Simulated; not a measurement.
# Cr, HSE06: a self-consistent calculation at fixed positions

Program: an electronic-structure code (development build), plane waves with its own PAW datasets. The system is an isolated atom, molecule or cluster in a periodic box.

## Input

Lengths are in Å, energies in eV and positions fractional. Keys for the starting density, mixing and convergence are left out.

```yaml
crystal:
  lattice:
    - [9.038616, 0.0, 0.0]
    - [0.0, 9.038616, 0.0]
    - [0.0, 0.0, 9.038616]
  atoms:
    - { symbol: Cr, position: [0.5, 0.5, 0.5], spin: 6.0 }
kpoints:
  mp_grid: { grid: [1, 1, 1], shift: [0, 0, 0] }
magnetization:
  spin_polarized: true
scf:
  occupations: { method: fermi_dirac }
hamiltonian:
  pseudopotentials: { kind: paw }
  xc: hse06
basis:
  ecutwfc: 420
```

## Result

- Free energy: -3373.9089 eV per cell, -3373.9089 eV per atom (its zero depends on the PAW datasets)
- Valence electrons: 14
- k-points at the start of the run: 1
- Spin: collinear
- Total spin moment of the cell: about 6.0 μB

Electrons near each atom are the smooth valence density's integral over a sphere (radii in Å: Cr 1.40). The spheres may overlap, only waves up to 11 Å⁻¹ are summed, and the values aren't ionic charges. The spin moments are the program's own, from other spheres that don't overlap.

| Atom | Electrons | Spin moment, μB |
|---|---|---|
| Cr 1 | 12.81 | 5.99 |

Long-wave Fourier components of the smooth valence density, as its integral over the cell times exp(-iG·r), in electrons:

| h k l | d, Å | Re | Im |
|---|---|---|---|
| 0 0 1 | 9.039 | -13.2 | 0.00 |
| 0 1 0 | 9.039 | -13.2 | 0.00 |
| 1 0 0 | 9.039 | -13.2 | 0.00 |
| 0 1 1 | 6.391 | 12.6 | 0.00 |
| 0 1 -1 | 6.391 | 12.6 | 0.00 |
| 1 0 1 | 6.391 | 12.6 | 0.00 |
| 1 0 -1 | 6.391 | 12.6 | 0.00 |
| 1 1 0 | 6.391 | 12.6 | 0.00 |
| 1 -1 0 | 6.391 | 12.6 | 0.00 |
| 1 1 1 | 5.218 | -12.0 | 0.00 |
| 1 1 -1 | 5.218 | -12.0 | 0.00 |
| 1 -1 1 | 5.218 | -12.0 | 0.00 |
| 1 -1 -1 | 5.218 | -12.0 | 0.00 |
| 0 0 2 | 4.519 | 11.5 | 0.00 |

This state isn't known to be the ground state.
